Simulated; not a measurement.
# Be8O8, a composed functional: a self-consistent calculation at fixed positions

Program: an electronic-structure code (development build), plane waves with its own PAW datasets. The cell is a slab in vacuum. It was generated, and needn't be a real material.

## Input

Lengths are in Å, energies in eV and positions fractional. Keys for the starting density, mixing and convergence are left out.

```yaml
crystal:
  lattice:
    - [2.741983, 0.0, 0.0]
    - [1.474055, -4.996717, 0.0]
    - [0.0, 0.0, 17.639434]
  atoms:
    - { symbol: Be, position: [0.628108, 0.161372, 0.096175] }
    - { symbol: Be, position: [0.053658, 0.407241, 0.198744] }
    - { symbol: Be, position: [0.410646, 0.60785, 0.323898] }
    - { symbol: Be, position: [0.885927, 0.817694, 0.442933] }
    - { symbol: Be, position: [0.850259, 0.635299, 0.071943] }
    - { symbol: Be, position: [0.263823, 0.874756, 0.193096] }
    - { symbol: Be, position: [0.706701, 0.0822, 0.304262] }
    - { symbol: Be, position: [0.081113, 0.2745, 0.419254] }
    - { symbol: O, position: [0.411558, 0.490792, 0.045322] }
    - { symbol: O, position: [0.854222, 0.708817, 0.164563] }
    - { symbol: O, position: [0.264502, 0.904368, 0.278306] }
    - { symbol: O, position: [0.677368, 0.111543, 0.398985] }
    - { symbol: O, position: [0.720464, 0.943171, 0.024052] }
    - { symbol: O, position: [0.147425, 0.165403, 0.146526] }
    - { symbol: O, position: [0.55549, 0.358623, 0.257795] }
    - { symbol: O, position: [0.900943, 0.601838, 0.381505] }
kpoints:
  mp_grid: { grid: [7, 4, 1], shift: [0.5, 0.0, 0.0] }
magnetization:
  spin_polarized: false
scf:
  occupations: { method: fermi_dirac, width: 0.0612 }
  lower_state_search: "off"
hamiltonian:
  pseudopotentials: { kind: paw }
  xc: { exchange: { rpbe: 0.62, rpw86: 0.38 }, correlation: pbe }
basis:
  ecutwfc: 420
```

## Result

- Free energy: -5331.7266 eV per cell, -333.2329 eV per atom (its zero depends on the PAW datasets)
- Energy extrapolated to zero smearing: -5331.6988 eV per cell
- Valence electrons: 64
- k-points at the start of the run: 15
- Spin: not polarised

Electrons near each atom are the smooth valence density's integral over a sphere (radii in Å: Be 1.31, O 0.95). The spheres may overlap, only waves up to 11 Å⁻¹ are summed, and the values aren't ionic charges.

| Atom | Electrons |
|---|---|
| Be 1 | 3.89 |
| Be 2 | 4.50 |
| Be 3 | 3.77 |
| Be 4 | 3.08 |
| Be 5 | 4.17 |
| Be 6 | 4.70 |
| Be 7 | 4.24 |
| Be 8 | 3.26 |
| O 9 | 5.70 |
| O 10 | 5.93 |
| O 11 | 5.96 |
| O 12 | 5.92 |
| O 13 | 5.44 |
| O 14 | 5.99 |
| O 15 | 5.89 |
| O 16 | 5.89 |

Long-wave Fourier components of the smooth valence density, as its integral over the cell times exp(-iG·r), in electrons:

| h k l | d, Å | Re | Im |
|---|---|---|---|
| 0 0 1 | 17.639 | 7.53 | -42.3 |
| 0 0 2 | 8.820 | -4.03 | -1.75 |
| 0 0 3 | 5.880 | 6.32 | -10.8 |
| 0 1 0 | 4.997 | 1.94 | 1.07 |
| 0 1 1 | 4.808 | -0.66 | 0.48 |
| 0 1 -1 | 4.808 | -0.38 | 2.07 |
| 0 0 4 | 4.410 | -2.14 | -0.97 |
| 0 1 2 | 4.348 | 0.07 | 2.17 |
| 0 1 -2 | 4.348 | 0.23 | 0.20 |
| 0 1 3 | 3.808 | -0.41 | 3.05 |
| 0 1 -3 | 3.808 | 0.05 | 1.05 |
| 0 0 5 | 3.528 | 9.56 | -4.69 |
| 0 1 4 | 3.306 | 2.39 | 2.65 |
| 0 1 -4 | 3.306 | -0.14 | -0.88 |

This state isn't known to be the ground state.
